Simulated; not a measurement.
# Au2Rb2I6, r2SCAN: a self-consistent calculation at fixed positions

Program: an electronic-structure code (development build), plane waves with its own PAW datasets. The cell is a slab in vacuum. It was generated, and needn't be a real material.

## Input

Lengths are in Å, energies in eV and positions fractional. Keys for the starting density, mixing and convergence are left out.

```yaml
crystal:
  lattice:
    - [7.957915, 0.0, 0.0]
    - [3.814816, -8.181508, 0.0]
    - [0.0, 0.0, 22.03502124]
  atoms:
    - { symbol: Au, position: [0.132639, 0.103321, 0.4718662] }
    - { symbol: Au, position: [0.839545, 0.734207, 0.61425043] }
    - { symbol: Rb, position: [0.77397, 0.802272, 0.38990383] }
    - { symbol: Rb, position: [0.514817, 0.398427, 0.54027012] }
    - { symbol: I, position: [0.341663, 0.228705, 0.41128356] }
    - { symbol: I, position: [0.250825, 0.875467, 0.39357416] }
    - { symbol: I, position: [0.967995, 0.936642, 0.52236038] }
    - { symbol: I, position: [0.022075, 0.347178, 0.56022772] }
    - { symbol: I, position: [0.733025, 0.38655, 0.38574957] }
    - { symbol: I, position: [0.508911, 0.818508, 0.554667] }
kpoints:
  mp_grid: { grid: [3, 3, 1], shift: [0.5, 0.5, 0.0] }
magnetization:
  spin_polarized: false
scf:
  occupations: { method: cold, width: 0.1839 }
  lower_state_search: "off"
hamiltonian:
  pseudopotentials: { kind: paw }
  xc: r2scan
efield:
  axis: 3
  dipole_correction: true
  amplitude: 0.2
basis:
  ecutwfc: 500
```

## Result

- Free energy: -78055.9138 eV per cell, -7805.5914 eV per atom (its zero depends on the PAW datasets)
- Energy extrapolated to zero smearing: -78055.9138 eV per cell
- Valence electrons: 158
- k-points at the start of the run: 5
- Spin: not polarised

Electrons near each atom are the smooth valence density's integral over a sphere (radii in Å: Au 1.40, Rb 1.40, I 1.40). The spheres may overlap, only waves up to 11 Å⁻¹ are summed, and the values aren't ionic charges.

| Atom | Electrons |
|---|---|
| Au 1 | 17.85 |
| Au 2 | 17.61 |
| Rb 3 | 7.43 |
| Rb 4 | 7.43 |
| I 5 | 15.05 |
| I 6 | 15.12 |
| I 7 | 15.10 |
| I 8 | 15.06 |
| I 9 | 15.06 |
| I 10 | 15.03 |

Long-wave Fourier components of the smooth valence density, as the integral over the cell of the density times exp(-iG·r), in electrons:

| h k l | d, Å | Re | Im |
|---|---|---|---|
| 0 0 1 | 22.035 | -136 | -10.7 |
| 0 0 2 | 11.018 | 81.5 | 13.1 |
| 0 1 0 | 8.181 | 21.8 | 2.05 |
| 0 1 1 | 7.670 | -38.5 | -4.81 |
| 0 1 -1 | 7.670 | -5.12 | 6.71 |
| 0 0 3 | 7.345 | -19.2 | -4.46 |
| 1 0 0 | 7.212 | 19.3 | -1.06 |
| 1 1 0 | 7.099 | -10.9 | -33.5 |
| 1 0 1 | 6.855 | -31.4 | 14.1 |
| 1 0 -1 | 6.855 | -4.66 | -4.91 |
| 1 1 1 | 6.757 | -1.71 | 14.2 |
| 1 1 -1 | 6.757 | 17.2 | 46.0 |
| 0 1 2 | 6.569 | 47.6 | 2.30 |
| 0 1 -2 | 6.569 | -4.85 | -18.1 |

This state isn't known to be the ground state.
